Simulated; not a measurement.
# Cu2Se2, PBE: a self-consistent calculation at fixed positions

Program: an electronic-structure code (development build), plane waves with its own PAW datasets. The cell is a known structure type with other elements put in, at an estimated volume. It was generated, and needn't be a real material.

## Input

Lengths are in Å, energies in eV and positions fractional. Keys for the starting density, mixing and convergence are left out.

```yaml
crystal:
  lattice:
    - [5.2967835, 2.64839175, 2.64839175]
    - [2.64839175, 5.2967835, 2.64839175]
    - [2.64839175, 2.64839175, 5.2967835]
  atoms:
    - { symbol: Cu, position: [0.0, 0.0, 0.0], spin: 1.0 }
    - { symbol: Cu, position: [0.5, 0.5, 0.5], spin: 1.0 }
    - { symbol: Se, position: [0.25, 0.25, 0.25] }
    - { symbol: Se, position: [0.75, 0.75, 0.75] }
kpoints:
  mp_grid: { grid: [6, 6, 6], shift: [0.5, 0.5, 0.5] }
magnetization:
  spin_polarized: true
scf:
  occupations: { method: gaussian, width: 0.0216 }
hamiltonian:
  pseudopotentials: { kind: paw }
  xc: pbe
basis:
  ecutwfc: 420
```

## Result

- Free energy: -24188.5793 eV per cell, -6047.1448 eV per atom (its zero depends on the PAW datasets)
- Energy extrapolated to zero smearing: -24188.5791 eV per cell
- Valence electrons: 70
- k-points at the start of the run: 28
- Spin: collinear, with every site's spin moment under 0.01 μB

Electrons near each atom are the smooth valence density's integral over a sphere (radii in Å: Cu 1.40, Se 1.40). The spheres may overlap, only waves up to 11 Å⁻¹ are summed, and the values aren't ionic charges.

| Atom | Electrons |
|---|---|
| Cu 1 | 18.38 |
| Cu 2 | 18.38 |
| Se 3 | 15.00 |
| Se 4 | 15.00 |

Long-wave Fourier components of the smooth valence density, as the integral over the cell of the density times exp(-iG·r), in electrons:

| h k l | d, Å | Re | Im |
|---|---|---|---|
| 0 1 1 | 3.058 | 7.33 | 0.00 |
| 1 0 1 | 3.058 | 7.33 | 0.00 |
| 1 1 0 | 3.058 | 7.33 | 0.00 |
| 2 2 2 | 3.058 | 7.29 | 0.00 |
| 1 1 2 | 2.648 | 47.1 | 0.00 |
| 1 2 1 | 2.648 | 47.1 | 0.00 |
| 2 1 1 | 2.648 | 47.1 | 0.00 |
| 2 3 3 | 1.873 | 36.2 | 0.00 |
| 1 0 -1 | 1.873 | 36.1 | 0.00 |
| 3 3 2 | 1.873 | 36.2 | 0.00 |
| 0 1 -1 | 1.873 | 36.1 | 0.00 |
| 1 -1 0 | 1.873 | 36.1 | 0.00 |
| 3 2 3 | 1.873 | 36.2 | 0.00 |
| 1 2 3 | 1.597 | 6.41 | 0.00 |

This state isn't known to be the ground state.
